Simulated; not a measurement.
# Yb4Sb4Au4, PBEsol: a self-consistent calculation at fixed positions

Program: an electronic-structure code (development build), plane waves with its own PAW datasets. The cell is a known structure type with other elements put in, at an estimated volume. It was generated, and needn't be a real material.

## Input

Lengths are in Å, energies in eV and positions fractional. Keys for the starting density, mixing and convergence are left out.

```yaml
crystal:
  lattice:
    - [4.473172, 0.0, 0.0]
    - [-2.236581, 3.873883, 0.0]
    - [0.0, 0.0, 16.126968]
  atoms:
    - { symbol: Yb, position: [0.0, 0.0, 0.0] }
    - { symbol: Yb, position: [0.0, 0.0, 0.5] }
    - { symbol: Sb, position: [0.33333, 0.66667, 0.11244] }
    - { symbol: Sb, position: [0.66667, 0.33333, 0.61244] }
    - { symbol: Sb, position: [0.33333, 0.66667, 0.38756] }
    - { symbol: Sb, position: [0.66667, 0.33333, 0.88756] }
    - { symbol: Au, position: [0.66667, 0.33333, 0.15846] }
    - { symbol: Au, position: [0.33333, 0.66667, 0.65846] }
    - { symbol: Au, position: [0.66667, 0.33333, 0.34154] }
    - { symbol: Au, position: [0.33333, 0.66667, 0.84154] }
    - { symbol: Yb, position: [0.0, 0.0, 0.25] }
    - { symbol: Yb, position: [0.0, 0.0, 0.75] }
kpoints:
  mp_grid: { grid: [5, 5, 2], shift: [0.0, 0.0, 0.0] }
magnetization:
  spin_polarized: false
scf:
  occupations: { method: gaussian, width: 0.064 }
  lower_state_search: "off"
hamiltonian:
  pseudopotentials: { kind: paw }
  xc: pbesol
basis:
  ecutwfc: 420
```

## Result

- Free energy: -132376.1106 eV per cell, -11031.3426 eV per atom (its zero depends on the PAW datasets)
- Energy extrapolated to zero smearing: -132376.0992 eV per cell
- Valence electrons: 232
- k-points at the start of the run: 10
- Spin: not polarised

Electrons near each atom are the smooth valence density's integral over a sphere (radii in Å: Yb 1.40, Sb 1.40, Au 1.40). The spheres may overlap, only waves up to 11 Å⁻¹ are summed, and the values aren't ionic charges.

| Atom | Electrons |
|---|---|
| Yb 1 | 22.03 |
| Yb 2 | 22.03 |
| Sb 3 | 13.31 |
| Sb 4 | 13.31 |
| Sb 5 | 13.31 |
| Sb 6 | 13.31 |
| Au 7 | 18.03 |
| Au 8 | 18.03 |
| Au 9 | 18.03 |
| Au 10 | 18.03 |
| Yb 11 | 22.10 |
| Yb 12 | 22.10 |

Long-wave Fourier components of the smooth valence density, as the integral over the cell of the density times exp(-iG·r), in electrons:

| h k l | d, Å | Re | Im |
|---|---|---|---|
| 0 0 2 | 8.063 | -20.2 | 0.00 |
| 0 0 4 | 4.032 | -3.61 | 0.00 |
| 0 1 0 | 3.874 | 25.1 | 0.00 |
| 1 -1 0 | 3.874 | 25.1 | 0.00 |
| 1 0 0 | 3.874 | 25.1 | 0.00 |
| 0 1 1 | 3.767 | -16.7 | 0.00 |
| 0 1 -1 | 3.767 | 16.7 | 0.00 |
| 1 0 1 | 3.767 | 16.7 | 0.00 |
| 1 0 -1 | 3.767 | -16.7 | 0.00 |
| 1 -1 1 | 3.767 | -16.7 | 0.00 |
| 1 -1 -1 | 3.767 | 16.7 | 0.00 |
| 0 1 2 | 3.492 | 7.52 | 0.00 |
| 0 1 -2 | 3.492 | 7.52 | 0.00 |
| 1 -1 2 | 3.492 | 7.52 | 0.00 |

This state isn't known to be the ground state.
